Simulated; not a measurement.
# Er2Pt4Sb4Ti4Sn4, PBE: a self-consistent calculation at fixed positions

Program: an electronic-structure code (development build), plane waves with its own PAW datasets. The cell is a stack of two films. It was generated, and needn't be a real material.

## Input

Lengths are in Å, energies in eV and positions fractional. Keys for the starting density, mixing and convergence are left out.

```yaml
crystal:
  lattice:
    - [5.283075, -0.003177, -0.005903]
    - [-2.638737, -4.660721, 0.003898]
    - [-0.016172, -0.002942, 14.475908]
  atoms:
    - { symbol: Er, position: [0.913872, 0.136519, 0.162735] }
    - { symbol: Er, position: [0.599955, 0.457668, 0.221439] }
    - { symbol: Pt, position: [0.930686, 0.605251, 0.052403] }
    - { symbol: Pt, position: [0.436446, 0.170105, 0.051428] }
    - { symbol: Pt, position: [0.26482, 0.806291, 0.196251] }
    - { symbol: Pt, position: [0.429932, 0.650311, 0.050649] }
    - { symbol: Sb, position: [0.580523, 0.701934, 0.606841] }
    - { symbol: Sb, position: [0.600832, 0.71978, 0.790378] }
    - { symbol: Sb, position: [0.626061, 0.169113, 0.485488] }
    - { symbol: Sb, position: [0.159255, 0.21139, 0.936801] }
    - { symbol: Ti, position: [0.115979, 0.70877, 0.536118] }
    - { symbol: Ti, position: [0.098532, 0.685742, 0.885465] }
    - { symbol: Ti, position: [0.125497, 0.190076, 0.542125] }
    - { symbol: Ti, position: [0.577966, 0.201255, 0.865534] }
    - { symbol: Sn, position: [0.319825, 0.045929, 0.712544] }
    - { symbol: Sn, position: [0.952119, 0.370243, 0.703879] }
    - { symbol: Sn, position: [0.935199, 0.815536, 0.368396] }
    - { symbol: Sn, position: [0.243133, 0.521647, 0.367324] }
kpoints:
  mp_grid: { grid: [4, 4, 2], shift: [0.0, 0.0, 0.0] }
magnetization:
  spin_polarized: false
scf:
  occupations: { method: fermi_dirac }
  lower_state_search: "off"
hamiltonian:
  pseudopotentials: { kind: paw }
  xc: pbe
basis:
  ecutwfc: 420
```

## Result

- Free energy: -134300.8118 eV per cell, -7461.1562 eV per atom (its zero depends on the PAW datasets)
- Energy extrapolated to zero smearing: -134300.1367 eV per cell
- Valence electrons: 280
- k-points at the start of the run: 20
- Spin: not polarised

Electrons near each atom are the smooth valence density's integral over a sphere (radii in Å: Er 1.40, Pt 1.40, Sb 1.40, Ti 1.40, Sn 1.40). The spheres may overlap, only waves up to 11 Å⁻¹ are summed, and the values aren't ionic charges.

| Atom | Electrons |
|---|---|
| Er 1 | 20.09 |
| Er 2 | 20.24 |
| Pt 3 | 17.29 |
| Pt 4 | 17.50 |
| Pt 5 | 17.12 |
| Pt 6 | 17.26 |
| Sb 7 | 13.36 |
| Sb 8 | 13.29 |
| Sb 9 | 13.25 |
| Sb 10 | 13.63 |
| Ti 11 | 11.20 |
| Ti 12 | 11.06 |
| Ti 13 | 11.12 |
| Ti 14 | 11.25 |
| Sn 15 | 12.47 |
| Sn 16 | 12.38 |
| Sn 17 | 12.38 |
| Sn 18 | 12.36 |

Long-wave Fourier components of the smooth valence density, as its integral over the cell times exp(-iG·r), in electrons:

| h k l | d, Å | Re | Im |
|---|---|---|---|
| 0 0 1 | 14.476 | 30.5 | -17.0 |
| 0 0 2 | 7.238 | 7.75 | -35.7 |
| 0 0 3 | 4.825 | -20.0 | -6.50 |
| 0 1 0 | 4.662 | -13.9 | 4.67 |
| 1 0 0 | 4.599 | -5.95 | -16.4 |
| 1 -1 0 | 4.594 | -7.26 | -11.6 |
| 0 1 1 | 4.438 | -1.66 | 3.67 |
| 0 1 -1 | 4.437 | -10.9 | -17.0 |
| 1 0 -1 | 4.385 | -12.4 | -0.33 |
| 1 -1 -1 | 4.382 | 3.12 | -7.13 |
| 1 0 1 | 4.381 | -7.35 | -11.5 |
| 1 -1 1 | 4.376 | -5.93 | -16.9 |
| 0 1 2 | 3.920 | 0.48 | -9.70 |
| 0 1 -2 | 3.919 | 5.47 | -4.38 |

This state isn't known to be the ground state.
